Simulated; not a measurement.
# Cu2Ca2Bi4, a composed functional: a self-consistent calculation at fixed positions

Program: an electronic-structure code (development build), plane waves with its own PAW datasets. The cell is a known structure type with other elements put in, then strained and with its atoms displaced. It was generated, and needn't be a real material.

## Input

Lengths are in Å, energies in eV and positions fractional. Keys for the starting density, mixing and convergence are left out.

```yaml
crystal:
  lattice:
    - [4.912623, 0.066294, 0.036878]
    - [2.376615, -5.777233, -0.098723]
    - [-0.061842, -0.163434, -7.662152]
  atoms:
    - { symbol: Cu, position: [0.7838, 0.441788, 0.753792] }
    - { symbol: Cu, position: [0.207098, 0.564298, 0.242882] }
    - { symbol: Ca, position: [0.046152, 0.874219, 0.777775] }
    - { symbol: Ca, position: [0.93629, 0.106938, 0.272986] }
    - { symbol: Bi, position: [0.344938, 0.265041, 0.953826] }
    - { symbol: Bi, position: [0.627795, 0.707038, 0.440624] }
    - { symbol: Bi, position: [0.687248, 0.677004, 0.055235] }
    - { symbol: Bi, position: [0.340616, 0.2772, 0.539855] }
kpoints:
  mp_grid: { grid: [4, 3, 3], shift: [0.0, 0.0, 0.5] }
magnetization:
  spin_polarized: false
scf:
  occupations: { method: fermi_dirac, width: 0.0874 }
  lower_state_search: "off"
hamiltonian:
  pseudopotentials: { kind: paw }
  xc: { exchange: rpw86, correlation: lda }
basis:
  ecutwfc: 420
```

## Result

- Free energy: -67407.2615 eV per cell, -8425.9077 eV per atom (its zero depends on the PAW datasets)
- Energy extrapolated to zero smearing: -67407.2154 eV per cell
- Valence electrons: 118
- k-points at the start of the run: 19
- Spin: not polarised

Electrons near each atom are the smooth valence density's integral over a sphere (radii in Å: Cu 1.40, Ca 1.40, Bi 1.40). The spheres may overlap, only waves up to 11 Å⁻¹ are summed, and the values aren't ionic charges.

| Atom | Electrons |
|---|---|
| Cu 1 | 18.37 |
| Cu 2 | 18.43 |
| Ca 3 | 8.39 |
| Ca 4 | 8.43 |
| Bi 5 | 12.90 |
| Bi 6 | 12.93 |
| Bi 7 | 12.97 |
| Bi 8 | 12.92 |

Long-wave Fourier components of the smooth valence density, as its integral over the cell times exp(-iG·r), in electrons:

| h k l | d, Å | Re | Im |
|---|---|---|---|
| 0 0 1 | 7.657 | 1.49 | -2.32 |
| 0 1 0 | 5.805 | -32.5 | -0.18 |
| 0 1 1 | 4.720 | 14.2 | 2.28 |
| 1 0 0 | 4.567 | -2.38 | 0.68 |
| 0 1 -1 | 4.537 | -18.1 | 0.04 |
| 1 1 0 | 4.480 | -11.2 | -1.74 |
| 1 0 -1 | 3.975 | 19.9 | 1.01 |
| 1 0 1 | 3.872 | -13.4 | 1.38 |
| 1 1 1 | 3.871 | 16.3 | 1.41 |
| 1 1 -1 | 3.863 | -19.2 | 1.94 |
| 0 0 2 | 3.828 | -12.7 | 4.61 |
| 0 1 2 | 3.258 | 13.4 | 0.98 |
| 0 1 -2 | 3.137 | 12.8 | -7.80 |
| 1 -1 0 | 3.080 | 18.1 | -4.60 |

This state isn't known to be the ground state.
